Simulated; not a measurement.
# ReAg2Cl6Pb, PBE with spin-orbit coupling: a self-consistent calculation at fixed positions

Program: an electronic-structure code (development build), plane waves with its own PAW datasets. The cell is a crystal's, with a point defect. It was generated, and needn't be a real material.

## Input

Lengths are in Å, energies in eV and positions fractional. Keys for the starting density, mixing and convergence are left out.

```yaml
crystal:
  lattice:
    - [6.735047, 0.173466, -0.07717]
    - [-3.217298, 5.786962, 0.343809]
    - [-3.382922, 2.170189, 6.095218]
  atoms:
    - { symbol: Re, position: [0.51741, 0.490286, 0.518257] }
    - { symbol: Ag, position: [0.805402, 0.277096, 0.294133] }
    - { symbol: Ag, position: [0.257755, 0.756976, 0.700502] }
    - { symbol: Cl, position: [0.331351, 0.255196, 0.275895] }
    - { symbol: Cl, position: [0.720202, 0.820018, 0.246408] }
    - { symbol: Cl, position: [0.126987, 0.583599, 0.258543] }
    - { symbol: Cl, position: [0.627825, 0.709826, 0.773936] }
    - { symbol: Cl, position: [0.27473, 0.161643, 0.76978] }
    - { symbol: Cl, position: [0.871422, 0.383924, 0.732871] }
    - { symbol: Pb, position: [0.61486, 0.063137, 0.931925] }
kpoints:
  mp_grid: { grid: [3, 4, 3], shift: [0.0, 0.5, 0.0] }
magnetization:
  noncollinear: true
  spin_orbit: true
scf:
  occupations: { method: fermi_dirac }
hamiltonian:
  pseudopotentials: { kind: paw_fr }
  xc: pbe
basis:
  ecutwfc: 420
```

## Result

- Free energy: -44498.3419 eV per cell, -4449.8342 eV per atom (its zero depends on the PAW datasets)
- Energy extrapolated to zero smearing: -44498.2624 eV per cell
- Valence electrons: 109
- k-points at the start of the run: 18
- Spin: spinor wavefunctions, with every site's spin moment under 0.01 μB

Electrons near each atom are the smooth valence density's integral over a sphere (radii in Å: Re 1.40, Ag 1.40, Cl 1.28, Pb 1.40). The spheres may overlap, only waves up to 11 Å⁻¹ are summed, and the values aren't ionic charges.

| Atom | Electrons |
|---|---|
| Re 1 | 13.59 |
| Ag 2 | 18.02 |
| Ag 3 | 17.94 |
| Cl 4 | 6.18 |
| Cl 5 | 6.70 |
| Cl 6 | 6.35 |
| Cl 7 | 6.22 |
| Cl 8 | 6.40 |
| Cl 9 | 6.44 |
| Pb 10 | 12.85 |

Long-wave Fourier components of the smooth valence density, as its integral over the cell times exp(-iG·r), in electrons:

| h k l | d, Å | Re | Im |
|---|---|---|---|
| 0 0 1 | 5.930 | -12.0 | 6.03 |
| 1 0 0 | 5.709 | -16.8 | 6.85 |
| 1 -1 -1 | 5.547 | -15.8 | 8.62 |
| 0 1 0 | 5.391 | -9.37 | -5.64 |
| 0 1 1 | 5.133 | -1.45 | 4.06 |
| 1 0 -1 | 4.891 | -18.7 | 18.2 |
| 1 -1 0 | 4.649 | -22.7 | 4.97 |
| 1 -1 -2 | 3.637 | 24.9 | 1.39 |
| 1 0 1 | 3.617 | 20.9 | -4.69 |
| 1 1 0 | 3.452 | 16.7 | -3.01 |
| 0 1 -1 | 3.376 | 37.7 | -6.80 |
| 2 -1 -1 | 3.363 | 26.9 | -16.6 |
| 1 -2 -1 | 3.297 | 19.4 | 2.00 |
| 0 1 2 | 3.188 | 18.1 | 4.56 |

A later search on this cell and these settings reached a state 1.9 meV per atom lower, so the state above isn't the ground state.
